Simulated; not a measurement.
# Sr2GaNbO6, PBE: a self-consistent calculation at fixed positions

Program: an electronic-structure code (development build), plane waves with its own PAW datasets. The cell is a known structure type with other elements put in, then strained and with its atoms displaced. It was generated, and needn't be a real material.

## Input

Lengths are in Å, energies in eV and positions fractional. Keys for the starting density, mixing and convergence are left out.

```yaml
crystal:
  lattice:
    - [0.089126, 5.552945, 0.100798]
    - [5.694311, 0.089126, -0.111519]
    - [2.970675, 2.74967, -3.960602]
  atoms:
    - { symbol: Sr, position: [0.754663, 0.258956, 0.504259] }
    - { symbol: Sr, position: [0.227501, 0.755754, 0.517739] }
    - { symbol: Ga, position: [0.981621, 0.993378, 0.002939] }
    - { symbol: Nb, position: [0.520998, 0.510764, 0.967288] }
    - { symbol: O, position: [0.266209, 0.241939, 0.523986] }
    - { symbol: O, position: [0.744043, 0.769208, 0.492139] }
    - { symbol: O, position: [0.208229, 0.258381, 0.020713] }
    - { symbol: O, position: [0.254979, 0.771307, 0.024133] }
    - { symbol: O, position: [0.756935, 0.724478, 0.041355] }
    - { symbol: O, position: [0.721926, 0.244843, 0.016565] }
kpoints:
  mp_grid: { grid: [4, 4, 5], shift: [0.5, 0.0, 0.5] }
magnetization:
  spin_polarized: false
scf:
  occupations: { method: fermi_dirac }
  lower_state_search: "off"
hamiltonian:
  pseudopotentials: { kind: paw }
  xc: pbe
basis:
  ecutwfc: 420
```

## Result

- Free energy: -18839.0434 eV per cell, -1883.9043 eV per atom (its zero depends on the PAW datasets)
- Energy extrapolated to zero smearing: -18839.0434 eV per cell
- Valence electrons: 82
- k-points at the start of the run: 40
- Spin: not polarised

Electrons near each atom are the smooth valence density's integral over a sphere (radii in Å: Sr 1.40, Ga 1.40, Nb 1.40, O 0.95). The spheres may overlap, only waves up to 11 Å⁻¹ are summed, and the values aren't ionic charges.

| Atom | Electrons |
|---|---|
| Sr 1 | 8.07 |
| Sr 2 | 8.03 |
| Ga 3 | 13.20 |
| Nb 4 | 12.06 |
| O 5 | 5.69 |
| O 6 | 5.79 |
| O 7 | 5.69 |
| O 8 | 5.70 |
| O 9 | 5.74 |
| O 10 | 5.81 |

Long-wave Fourier components of the smooth valence density, as its integral over the cell times exp(-iG·r), in electrons:

| h k l | d, Å | Re | Im |
|---|---|---|---|
| 0 1 1 | 4.708 | 1.84 | -0.94 |
| 1 0 0 | 4.622 | 2.31 | 2.44 |
| 0 1 0 | 4.531 | 1.94 | 0.90 |
| 1 0 1 | 4.463 | 3.62 | 0.10 |
| 1 1 1 | 4.039 | 16.4 | 0.21 |
| 0 0 1 | 3.951 | 16.4 | -0.41 |
| 1 -1 0 | 3.908 | 16.4 | -1.74 |
| 1 -1 -1 | 2.857 | 14.4 | 0.05 |
| 0 2 1 | 2.844 | 15.2 | 1.32 |
| 1 1 2 | 2.826 | 14.7 | 2.72 |
| 1 1 0 | 2.822 | 14.5 | -0.45 |
| 2 0 1 | 2.774 | 14.7 | 0.54 |
| 1 -1 1 | 2.707 | 13.8 | 0.91 |
| 1 2 2 | 2.454 | 5.16 | -0.25 |

This state isn't known to be the ground state.
